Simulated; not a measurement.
# Nb2Fe4, r2SCAN: a self-consistent calculation at fixed positions

Program: an electronic-structure code (development build), plane waves with its own PAW datasets. The cell is a known structure type with other elements put in, at an estimated volume. It was generated, and needn't be a real material.

## Input

Lengths are in Å, energies in eV and positions fractional. Keys for the starting density, mixing and convergence are left out.

```yaml
crystal:
  lattice:
    - [0.0, 3.427542, 3.427542]
    - [3.427542, 0.0, 3.427542]
    - [3.427542, 3.427542, 0.0]
  atoms:
    - { symbol: Nb, position: [0.0, 0.0, 0.0] }
    - { symbol: Nb, position: [0.25, 0.25, 0.25] }
    - { symbol: Fe, position: [0.625, 0.625, 0.625] }
    - { symbol: Fe, position: [0.125, 0.625, 0.625] }
    - { symbol: Fe, position: [0.625, 0.625, 0.125] }
    - { symbol: Fe, position: [0.625, 0.125, 0.625] }
kpoints:
  mp_grid: { grid: [5, 5, 5], shift: [0.0, 0.0, 0.0] }
magnetization:
  spin_polarized: false
scf:
  occupations: { method: fermi_dirac }
  lower_state_search: "off"
hamiltonian:
  pseudopotentials: { kind: paw }
  xc: r2scan
basis:
  ecutwfc: 500
```

## Result

- Free energy: -27069.0415 eV per cell, -4511.5069 eV per atom (its zero depends on the PAW datasets)
- Energy extrapolated to zero smearing: -27068.8778 eV per cell
- Valence electrons: 90
- k-points at the start of the run: 10
- Spin: not polarised

Electrons near each atom are the smooth valence density's integral over a sphere (radii in Å: Nb 1.40, Fe 1.40). The spheres may overlap, only waves up to 11 Å⁻¹ are summed, and the values aren't ionic charges.

| Atom | Electrons |
|---|---|
| Nb 1 | 11.28 |
| Nb 2 | 11.28 |
| Fe 3 | 16.20 |
| Fe 4 | 16.20 |
| Fe 5 | 16.20 |
| Fe 6 | 16.20 |

Long-wave Fourier components of the smooth valence density, as the integral over the cell of the density times exp(-iG·r), in electrons:

| h k l | d, Å | Re | Im |
|---|---|---|---|
| 0 0 1 | 3.958 | -9.78 | 9.78 |
| 0 1 0 | 3.958 | -9.78 | 9.78 |
| 1 0 0 | 3.958 | -9.78 | 9.78 |
| 1 1 1 | 3.958 | -9.78 | -9.78 |
| 0 1 -1 | 2.424 | 10.1 | 0.00 |
| 1 0 -1 | 2.424 | 10.1 | 0.00 |
| 1 1 2 | 2.424 | 10.1 | 0.00 |
| 1 2 1 | 2.424 | 10.1 | 0.00 |
| 1 -1 0 | 2.424 | 10.1 | 0.00 |
| 2 1 1 | 2.424 | 10.1 | 0.00 |
| 0 1 2 | 2.067 | 16.1 | 16.1 |
| 0 2 1 | 2.067 | 16.1 | 16.1 |
| 1 0 2 | 2.067 | 16.1 | 16.1 |
| 1 1 -1 | 2.067 | 16.1 | -16.1 |

This state isn't known to be the ground state. Spin polarisation was switched off, and a magnetic state may lie much lower.
